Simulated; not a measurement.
# Cr2Cl6, a composed functional: a self-consistent calculation at fixed positions

Program: an electronic-structure code (development build), plane waves with its own PAW datasets. The cell is a known structure type with other elements put in, at an estimated volume. It was generated, and needn't be a real material.

## Input

Lengths are in Å, energies in eV and positions fractional. Keys for the starting density, mixing and convergence are left out.

```yaml
crystal:
  lattice:
    - [2.96897491, 5.14240984, 0.0]
    - [-2.96897491, 5.14240984, 0.0]
    - [-2.96897491, 1.71413298, 5.70880667]
  atoms:
    - { symbol: Cr, position: [0.3333, 0.3334, 0.9999] }
    - { symbol: Cr, position: [0.6667, 0.6666, 0.0001] }
    - { symbol: Cl, position: [0.078, 0.1773, 0.234] }
    - { symbol: Cl, position: [0.7447, 0.844, 0.234] }
    - { symbol: Cl, position: [0.4113, 0.5107, 0.234] }
    - { symbol: Cl, position: [0.922, 0.8227, 0.766] }
    - { symbol: Cl, position: [0.2553, 0.156, 0.766] }
    - { symbol: Cl, position: [0.5887, 0.4893, 0.766] }
kpoints:
  mp_grid: { grid: [4, 4, 3], shift: [0.0, 0.5, 0.0] }
magnetization:
  spin_polarized: false
scf:
  occupations: { method: fermi_dirac }
  lower_state_search: "off"
hamiltonian:
  pseudopotentials: { kind: paw }
  xc:
    exchange: { pbe: { weight: 1.0, kappa: 1.186, mu: 0.1063 } }
    correlation: { pbe: { weight: 1.0, beta: 0.0304 } }
basis:
  ecutwfc: 420
```

## Result

- Free energy: -13063.8142 eV per cell, -1632.9768 eV per atom (its zero depends on the PAW datasets)
- Energy extrapolated to zero smearing: -13063.5672 eV per cell
- Valence electrons: 70
- k-points at the start of the run: 24
- Spin: not polarised

Electrons near each atom are the smooth valence density's integral over a sphere (radii in Å: Cr 1.40, Cl 1.28). The spheres may overlap, only waves up to 11 Å⁻¹ are summed, and the values aren't ionic charges.

| Atom | Electrons |
|---|---|
| Cr 1 | 13.30 |
| Cr 2 | 13.30 |
| Cl 3 | 6.18 |
| Cl 4 | 6.18 |
| Cl 5 | 6.18 |
| Cl 6 | 6.18 |
| Cl 7 | 6.18 |
| Cl 8 | 6.18 |

Long-wave Fourier components of the smooth valence density, as its integral over the cell times exp(-iG·r), in electrons:

| h k l | d, Å | Re | Im |
|---|---|---|---|
| 0 0 1 | 5.709 | 27.8 | 0.00 |
| 1 0 0 | 4.925 | -11.6 | 0.00 |
| 0 1 1 | 4.925 | -11.6 | 0.00 |
| 1 1 0 | 4.925 | -11.6 | 0.00 |
| 0 1 0 | 4.409 | -11.2 | 0.00 |
| 1 0 -1 | 4.409 | -11.2 | 0.00 |
| 1 1 1 | 4.409 | -11.2 | 0.00 |
| 1 0 1 | 3.290 | -9.70 | 0.00 |
| 1 1 -1 | 3.290 | -9.70 | 0.00 |
| 0 1 2 | 3.290 | -9.70 | 0.00 |
| 1 2 1 | 2.969 | 8.23 | 0.00 |
| 1 -1 -1 | 2.969 | 8.23 | 0.00 |
| 2 1 0 | 2.969 | 8.23 | 0.00 |
| 0 0 2 | 2.854 | -0.86 | 0.00 |

This state isn't known to be the ground state.
